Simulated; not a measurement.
# C8K4Cu4, PBE: a self-consistent calculation at fixed positions

Program: an electronic-structure code (development build), plane waves with its own PAW datasets. The cell is strained, with displaced atoms. It was generated, and needn't be a real material.

## Input

Lengths are in Å, energies in eV and positions fractional. Keys for the starting density, mixing and convergence are left out.

```yaml
crystal:
  lattice:
    - [4.869933, 0.086762, -7.505313]
    - [-0.023238, 4.83519, -0.07099]
    - [4.759546, -0.133238, 7.434074]
  atoms:
    - { symbol: C, position: [0.307489, 0.496279, 0.807479] }
    - { symbol: C, position: [0.809921, 0.496282, 0.306794] }
    - { symbol: C, position: [0.253736, 0.120861, 0.250912] }
    - { symbol: C, position: [0.744799, 0.122217, 0.745861] }
    - { symbol: C, position: [0.18811, 0.503503, 0.687744] }
    - { symbol: C, position: [0.687525, 0.501674, 0.190095] }
    - { symbol: C, position: [0.247543, 0.880102, 0.249846] }
    - { symbol: C, position: [0.748262, 0.879754, 0.744987] }
    - { symbol: K, position: [0.377524, 0.998353, 0.626065] }
    - { symbol: K, position: [0.874521, 0.991701, 0.127245] }
    - { symbol: K, position: [0.126666, 0.999009, 0.875464] }
    - { symbol: K, position: [0.618777, 0.99783, 0.377521] }
    - { symbol: Cu, position: [0.248966, 0.491947, 0.252067] }
    - { symbol: Cu, position: [0.747642, 0.495417, 0.75136] }
    - { symbol: Cu, position: [0.998648, 0.506814, 0.498172] }
    - { symbol: Cu, position: [0.503136, 0.499743, 0.004216] }
kpoints:
  mp_grid: { grid: [3, 4, 3], shift: [0.5, 0.0, 0.0] }
magnetization:
  spin_polarized: false
scf:
  occupations: { method: fermi_dirac }
  lower_state_search: "off"
hamiltonian:
  pseudopotentials: { kind: paw }
  xc: pbe
basis:
  ecutwfc: 420
```

## Result

- Free energy: -34653.2728 eV per cell, -2165.8295 eV per atom (its zero depends on the PAW datasets)
- Energy extrapolated to zero smearing: -34653.2728 eV per cell
- Valence electrons: 144
- k-points at the start of the run: 19
- Spin: not polarised

Electrons near each atom are the smooth valence density's integral over a sphere (radii in Å: C 1.06, K 1.40, Cu 1.40). The spheres may overlap, only waves up to 11 Å⁻¹ are summed, and the values aren't ionic charges.

| Atom | Electrons |
|---|---|
| C 1 | 4.57 |
| C 2 | 4.62 |
| C 3 | 4.62 |
| C 4 | 4.59 |
| C 5 | 4.62 |
| C 6 | 4.66 |
| C 7 | 4.54 |
| C 8 | 4.54 |
| K 9 | 7.82 |
| K 10 | 7.82 |
| K 11 | 7.82 |
| K 12 | 7.83 |
| Cu 13 | 19.02 |
| Cu 14 | 19.03 |
| Cu 15 | 19.05 |
| Cu 16 | 19.03 |

Long-wave Fourier components of the smooth valence density, as its integral over the cell times exp(-iG·r), in electrons:

| h k l | d, Å | Re | Im |
|---|---|---|---|
| 1 0 0 | 8.148 | -0.69 | 0.31 |
| 0 0 1 | 8.037 | -0.48 | -0.69 |
| 1 0 -1 | 7.467 | 0.29 | 0.67 |
| 0 1 0 | 4.833 | -44.1 | -0.18 |
| 1 0 1 | 4.814 | -44.0 | 0.22 |
| 2 0 -1 | 4.449 | -1.13 | 0.05 |
| 1 0 -2 | 4.395 | -0.72 | -0.68 |
| 0 1 -1 | 4.187 | 0.00 | -1.21 |
| 1 1 0 | 4.171 | -0.85 | 0.40 |
| 1 -1 0 | 4.143 | 0.23 | -1.65 |
| 1 1 -1 | 4.113 | 21.5 | -2.66 |
| 0 1 1 | 4.099 | -0.29 | 0.06 |
| 2 0 0 | 4.074 | -20.8 | -1.46 |
| 0 0 2 | 4.019 | -21.4 | -0.35 |

This state isn't known to be the ground state.
